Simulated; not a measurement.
# Al8PbMn4, r2SCAN: a self-consistent calculation at fixed positions

Program: an electronic-structure code (development build), plane waves with its own PAW datasets. The cell is a known structure type with other elements put in, at an estimated volume. It was generated, and needn't be a real material.

## Input

Lengths are in Å, energies in eV and positions fractional. Keys for the starting density, mixing and convergence are left out.

```yaml
crystal:
  lattice:
    - [0.0, 0.0, 5.076029]
    - [4.423483, -4.423483, 2.538014]
    - [4.423483, 4.423483, -2.538014]
  atoms:
    - { symbol: Al, position: [0.5, 0.785, 0.785] }
    - { symbol: Al, position: [0.285, 0.215, 0.785] }
    - { symbol: Al, position: [0.5, 0.215, 0.215] }
    - { symbol: Al, position: [0.715, 0.785, 0.215] }
    - { symbol: Al, position: [0.0, 0.344, 0.344] }
    - { symbol: Al, position: [0.344, 0.656, 0.344] }
    - { symbol: Al, position: [0.0, 0.656, 0.656] }
    - { symbol: Al, position: [0.656, 0.344, 0.656] }
    - { symbol: Pb, position: [0.0, 0.0, 0.0] }
    - { symbol: Mn, position: [0.5, 0.0, 0.5] }
    - { symbol: Mn, position: [0.5, 0.5, 0.0] }
    - { symbol: Mn, position: [0.0, 0.0, 0.5] }
    - { symbol: Mn, position: [0.0, 0.5, 0.0] }
kpoints:
  mp_grid: { grid: [4, 3, 3], shift: [0.0, 0.0, 0.0] }
magnetization:
  spin_polarized: false
scf:
  occupations: { method: fermi_dirac }
  lower_state_search: "off"
hamiltonian:
  pseudopotentials: { kind: paw }
  xc: r2scan
basis:
  ecutwfc: 500
```

## Result

- Free energy: -31858.9264 eV per cell, -2450.6866 eV per atom (its zero depends on the PAW datasets)
- Energy extrapolated to zero smearing: -31858.7665 eV per cell
- Valence electrons: 98
- k-points at the start of the run: 14
- Spin: not polarised

Electrons near each atom are the smooth valence density's integral over a sphere (radii in Å: Al 1.40, Pb 1.40, Mn 1.40). The spheres may overlap, only waves up to 11 Å⁻¹ are summed, and the values aren't ionic charges.

| Atom | Electrons |
|---|---|
| Al 1 | 2.36 |
| Al 2 | 2.36 |
| Al 3 | 2.36 |
| Al 4 | 2.36 |
| Al 5 | 2.19 |
| Al 6 | 2.19 |
| Al 7 | 2.19 |
| Al 8 | 2.19 |
| Pb 9 | 12.07 |
| Mn 10 | 14.78 |
| Mn 11 | 14.78 |
| Mn 12 | 14.78 |
| Mn 13 | 14.78 |

Long-wave Fourier components of the smooth valence density, as its integral over the cell times exp(-iG·r), in electrons:

| h k l | d, Å | Re | Im |
|---|---|---|---|
| 0 0 1 | 6.256 | 9.00 | 0.00 |
| 0 1 0 | 6.256 | 9.00 | 0.00 |
| 0 1 1 | 4.423 | -38.1 | 0.00 |
| 0 1 -1 | 4.423 | -38.1 | 0.00 |
| 1 0 0 | 4.403 | 7.99 | 0.00 |
| 1 0 -1 | 4.403 | 7.99 | 0.00 |
| 1 1 0 | 4.403 | 7.99 | 0.00 |
| 1 1 -1 | 4.403 | 7.99 | 0.00 |
| 0 0 2 | 3.128 | 47.5 | 0.00 |
| 0 2 0 | 3.128 | 47.5 | 0.00 |
| 1 0 1 | 3.120 | 7.55 | 0.00 |
| 1 0 -2 | 3.120 | 7.55 | 0.00 |
| 1 1 1 | 3.120 | 7.55 | 0.00 |
| 1 1 -2 | 3.120 | 7.56 | 0.00 |

This state isn't known to be the ground state.
